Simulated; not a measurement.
# Si2Cl2Zr2, PBE: a self-consistent calculation at fixed positions

Program: an electronic-structure code (development build), plane waves with its own PAW datasets. The cell is a known structure type with other elements put in, at an estimated volume. It was generated, and needn't be a real material.

## Input

Lengths are in Å, energies in eV and positions fractional. Keys for the starting density, mixing and convergence are left out.

```yaml
crystal:
  lattice:
    - [3.660887, 0.0, 0.0]
    - [0.0, 3.660887, 0.0]
    - [0.0, 0.0, 8.445092]
  atoms:
    - { symbol: Si, position: [0.0, 0.0, 0.0] }
    - { symbol: Si, position: [0.5, 0.5, 0.0] }
    - { symbol: Cl, position: [0.5, 0.0, 0.6219] }
    - { symbol: Cl, position: [0.0, 0.5, 0.3781] }
    - { symbol: Zr, position: [0.5, 0.0, 0.2574] }
    - { symbol: Zr, position: [0.0, 0.5, 0.7426] }
kpoints:
  mp_grid: { grid: [5, 5, 2], shift: [0.0, 0.0, 0.0] }
magnetization:
  spin_polarized: false
scf:
  occupations: { method: fermi_dirac }
  lower_state_search: "off"
hamiltonian:
  pseudopotentials: { kind: paw }
  xc: pbe
total_charge: -1
basis:
  ecutwfc: 420
```

## Result

- Free energy: -11791.3353 eV per cell, -1965.2225 eV per atom (its zero depends on the PAW datasets)
- Energy extrapolated to zero smearing: -11791.2598 eV per cell
- Valence electrons: 47
- k-points at the start of the run: 12
- Spin: not polarised

Electrons near each atom are the smooth valence density's integral over a sphere (radii in Å: Si 1.40, Cl 1.28, Zr 1.40). The spheres may overlap, only waves up to 11 Å⁻¹ are summed, and the values aren't ionic charges.

| Atom | Electrons |
|---|---|
| Si 1 | 3.57 |
| Si 2 | 3.57 |
| Cl 3 | 6.35 |
| Cl 4 | 6.35 |
| Zr 5 | 10.18 |
| Zr 6 | 10.18 |

Long-wave Fourier components of the smooth valence density, as its integral over the cell times exp(-iG·r), in electrons:

| h k l | d, Å | Re | Im |
|---|---|---|---|
| 0 0 1 | 8.445 | -3.18 | 0.00 |
| 0 0 2 | 4.223 | -11.5 | 0.00 |
| 0 1 1 | 3.359 | 0.00 | -7.92 |
| 0 1 -1 | 3.359 | 0.00 | 7.92 |
| 1 0 1 | 3.359 | 0.00 | 7.92 |
| 1 0 -1 | 3.359 | 0.00 | -7.92 |
| 0 0 3 | 2.815 | 7.00 | 0.00 |
| 0 1 2 | 2.766 | 0.00 | -5.29 |
| 0 1 -2 | 2.766 | 0.00 | 5.29 |
| 1 0 2 | 2.766 | 0.00 | 5.29 |
| 1 0 -2 | 2.766 | 0.00 | -5.29 |
| 1 1 0 | 2.589 | -14.1 | 0.00 |
| 1 -1 0 | 2.589 | -14.1 | 0.00 |
| 1 1 1 | 2.475 | 5.11 | 0.00 |

This state isn't known to be the ground state.
